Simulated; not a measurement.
# CsRb3, a composed functional: a self-consistent calculation at fixed positions

Program: an electronic-structure code (development build), plane waves with its own PAW datasets. The cell is a crystal's, with a point defect. It was generated, and needn't be a real material.

## Input

Lengths are in Å, energies in eV and positions fractional. Keys for the starting density, mixing and convergence are left out.

```yaml
crystal:
  lattice:
    - [-2.77859, 0.023325, 2.847478]
    - [2.789764, -5.714109, 2.812002]
    - [2.879474, 5.850469, 2.995012]
  atoms:
    - { symbol: Cs, position: [0.032652, 0.969904, 0.00755] }
    - { symbol: Rb, position: [0.046986, 0.548628, 0.528921] }
    - { symbol: Rb, position: [0.321587, 0.04048, 0.527668] }
    - { symbol: Rb, position: [0.424639, 0.483272, 0.031259] }
kpoints:
  mp_grid: { grid: [5, 3, 3], shift: [0.5, 0.0, 0.5] }
magnetization:
  spin_polarized: false
scf:
  occupations: { method: fermi_dirac, width: 0.1232 }
  lower_state_search: "off"
hamiltonian:
  pseudopotentials: { kind: paw }
  xc: { exchange: r2scan, correlation: pbesol }
basis:
  ecutwfc: 500
```

## Result

- Free energy: -15547.0091 eV per cell, -3886.7523 eV per atom (its zero depends on the PAW datasets)
- Energy extrapolated to zero smearing: -15546.9001 eV per cell
- Valence electrons: 36
- k-points at the start of the run: 23
- Spin: not polarised

Electrons near each atom are the smooth valence density's integral over a sphere (radii in Å: Cs 1.40, Rb 1.40). The spheres may overlap, only waves up to 11 Å⁻¹ are summed, and the values aren't ionic charges.

| Atom | Electrons |
|---|---|
| Cs 1 | 6.72 |
| Rb 2 | 7.50 |
| Rb 3 | 7.50 |
| Rb 4 | 7.50 |

Long-wave Fourier components of the smooth valence density, as its integral over the cell times exp(-iG·r), in electrons:

| h k l | d, Å | Re | Im |
|---|---|---|---|
| 0 0 1 | 6.745 | -0.42 | 0.84 |
| 0 1 0 | 6.537 | -0.47 | 0.87 |
| 0 1 -1 | 5.780 | -0.49 | -0.86 |
| 0 1 1 | 4.055 | -1.08 | 0.84 |
| 1 0 0 | 3.977 | 2.31 | -9.73 |
| 0 1 -2 | 3.526 | -0.61 | -1.07 |
| 1 0 1 | 3.466 | -2.46 | 3.87 |
| 0 2 -1 | 3.436 | -1.04 | 7.01 |
| 1 1 0 | 3.418 | 0.68 | 1.60 |
| 1 0 -1 | 3.387 | -3.49 | 1.52 |
| 1 -1 0 | 3.378 | 2.12 | -4.40 |
| 0 0 2 | 3.373 | 16.6 | -5.38 |
| 1 -1 1 | 3.293 | 13.8 | 2.75 |
| 0 2 0 | 3.269 | 15.3 | -2.59 |

This state isn't known to be the ground state.
